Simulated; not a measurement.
# Ba2CuWO6, r2SCAN: a self-consistent calculation at fixed positions

Program: an electronic-structure code (development build), plane waves with its own PAW datasets. The cell matches entry 1521256 of the Crystallography Open Database, at 1.037 times its volume per atom.

## Input

Lengths are in Å, energies in eV and positions fractional. Keys for the starting density, mixing and convergence are left out.

```yaml
crystal:
  lattice:
    - [0.0, 5.631268, 0.0]
    - [5.631268, 0.0, 0.0]
    - [2.815634, 2.815634, -4.370199]
  atoms:
    - { symbol: Ba, position: [0.75, 0.25, 0.5] }
    - { symbol: Ba, position: [0.25, 0.75, 0.5] }
    - { symbol: Cu, position: [0.0, 0.0, 0.0] }
    - { symbol: W, position: [0.5, 0.5, 0.0] }
    - { symbol: O, position: [0.238, 0.272, 0.0] }
    - { symbol: O, position: [0.272, 0.762, 0.0] }
    - { symbol: O, position: [0.762, 0.728, 0.0] }
    - { symbol: O, position: [0.728, 0.238, 0.0] }
    - { symbol: O, position: [0.28, 0.28, 0.44] }
    - { symbol: O, position: [0.72, 0.72, 0.56] }
kpoints:
  mp_grid: { grid: [4, 4, 4], shift: [0.0, 0.0, 0.5] }
magnetization:
  spin_polarized: false
scf:
  occupations: { method: gaussian, width: 0.2152 }
  lower_state_search: "off"
hamiltonian:
  pseudopotentials: { kind: paw }
  xc: r2scan
basis:
  ecutwfc: 500
```

## Result

- Free energy: -32377.9476 eV per cell, -3237.7948 eV per atom (its zero depends on the PAW datasets)
- Energy extrapolated to zero smearing: -32377.9018 eV per cell
- Valence electrons: 89
- k-points at the start of the run: 12
- Spin: not polarised

Electrons near each atom are the smooth valence density's integral over a sphere (radii in Å: Ba 1.40, Cu 1.40, W 1.40, O 0.95). The spheres may overlap, only waves up to 11 Å⁻¹ are summed, and the values aren't ionic charges.

| Atom | Electrons |
|---|---|
| Ba 1 | 7.37 |
| Ba 2 | 7.37 |
| Cu 3 | 18.58 |
| W 4 | 13.28 |
| O 5 | 5.73 |
| O 6 | 5.73 |
| O 7 | 5.73 |
| O 8 | 5.73 |
| O 9 | 5.75 |
| O 10 | 5.75 |

Long-wave Fourier components of the smooth valence density, as its integral over the cell times exp(-iG·r), in electrons:

| h k l | d, Å | Re | Im |
|---|---|---|---|
| 0 1 0 | 4.734 | 3.80 | 0.00 |
| 0 1 1 | 4.734 | 3.80 | 0.00 |
| 1 0 0 | 4.734 | 3.80 | 0.00 |
| 1 0 1 | 4.734 | 3.80 | 0.00 |
| 0 0 1 | 4.370 | 26.0 | 0.00 |
| 1 1 1 | 3.982 | 24.9 | 0.00 |
| 1 -1 0 | 3.982 | 24.9 | 0.00 |
| 1 1 0 | 2.943 | 19.3 | 0.00 |
| 1 1 2 | 2.943 | 19.3 | 0.00 |
| 1 -1 1 | 2.943 | 19.3 | 0.00 |
| 1 -1 -1 | 2.943 | 19.3 | 0.00 |
| 0 2 1 | 2.816 | 18.5 | 0.00 |
| 2 0 1 | 2.816 | 18.5 | 0.00 |
| 0 1 2 | 2.588 | 11.4 | 0.00 |

This state isn't known to be the ground state.
